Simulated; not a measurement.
# Ce2B4C4, PBE: a self-consistent calculation at fixed positions

Program: an electronic-structure code (development build), plane waves with its own PAW datasets. The cell is a known structure type with other elements put in, then strained and with its atoms displaced. It was generated, and needn't be a real material.

## Input

Lengths are in Å, energies in eV and positions fractional. Keys for the starting density, mixing and convergence are left out.

```yaml
crystal:
  lattice:
    - [5.576179, -0.020201, -0.009753]
    - [-0.020201, 5.574316, 0.006664]
    - [-0.006492, 0.004436, 3.600794]
  atoms:
    - { symbol: Ce, position: [0.007363, 0.998071, 0.005079] }
    - { symbol: Ce, position: [0.469981, 0.505206, 0.063766] }
    - { symbol: B, position: [0.359643, 0.872292, 0.508277] }
    - { symbol: B, position: [0.158966, 0.345475, 0.491325] }
    - { symbol: B, position: [0.631638, 0.115795, 0.507468] }
    - { symbol: B, position: [0.863239, 0.638675, 0.515636] }
    - { symbol: C, position: [0.168541, 0.62937, 0.445158] }
    - { symbol: C, position: [0.336513, 0.172664, 0.518759] }
    - { symbol: C, position: [0.830382, 0.349088, 0.486837] }
    - { symbol: C, position: [0.683171, 0.854477, 0.468929] }
kpoints:
  mp_grid: { grid: [3, 3, 5], shift: [0.5, 0.5, 0.5] }
magnetization:
  spin_polarized: false
scf:
  occupations: { method: fermi_dirac }
  lower_state_search: "off"
hamiltonian:
  pseudopotentials: { kind: paw }
  xc: pbe
basis:
  ecutwfc: 420
```

## Result

- Free energy: -14780.2399 eV per cell, -1478.0240 eV per atom (its zero depends on the PAW datasets)
- Energy extrapolated to zero smearing: -14780.0867 eV per cell
- Valence electrons: 52
- k-points at the start of the run: 23
- Spin: not polarised

Electrons near each atom are the smooth valence density's integral over a sphere (radii in Å: Ce 1.40, B 1.15, C 1.06). The spheres may overlap, only waves up to 11 Å⁻¹ are summed, and the values aren't ionic charges.

| Atom | Electrons |
|---|---|
| Ce 1 | 9.45 |
| Ce 2 | 9.54 |
| B 3 | 3.18 |
| B 4 | 3.90 |
| B 5 | 3.59 |
| B 6 | 3.45 |
| C 7 | 4.10 |
| C 8 | 4.35 |
| C 9 | 3.93 |
| C 10 | 4.21 |

Long-wave Fourier components of the smooth valence density, as its integral over the cell times exp(-iG·r), in electrons:

| h k l | d, Å | Re | Im |
|---|---|---|---|
| 1 0 0 | 5.576 | 0.06 | -2.16 |
| 0 1 0 | 5.574 | -0.14 | -0.25 |
| 1 -1 0 | 3.957 | 7.59 | 1.49 |
| 1 1 0 | 3.928 | 5.91 | 1.93 |
| 0 0 1 | 3.601 | -6.22 | -3.76 |
| 1 0 -1 | 3.030 | 0.92 | -2.23 |
| 0 1 1 | 3.028 | 1.39 | 3.13 |
| 0 1 -1 | 3.021 | -0.51 | -1.48 |
| 1 0 1 | 3.020 | 0.14 | 0.08 |
| 2 0 0 | 2.788 | 1.59 | 1.49 |
| 0 2 0 | 2.787 | 4.63 | 0.03 |
| 1 -1 -1 | 2.669 | 9.02 | 1.10 |
| 1 -1 1 | 2.658 | 11.4 | -0.57 |
| 1 1 -1 | 2.655 | 10.7 | 1.33 |

This state isn't known to be the ground state.
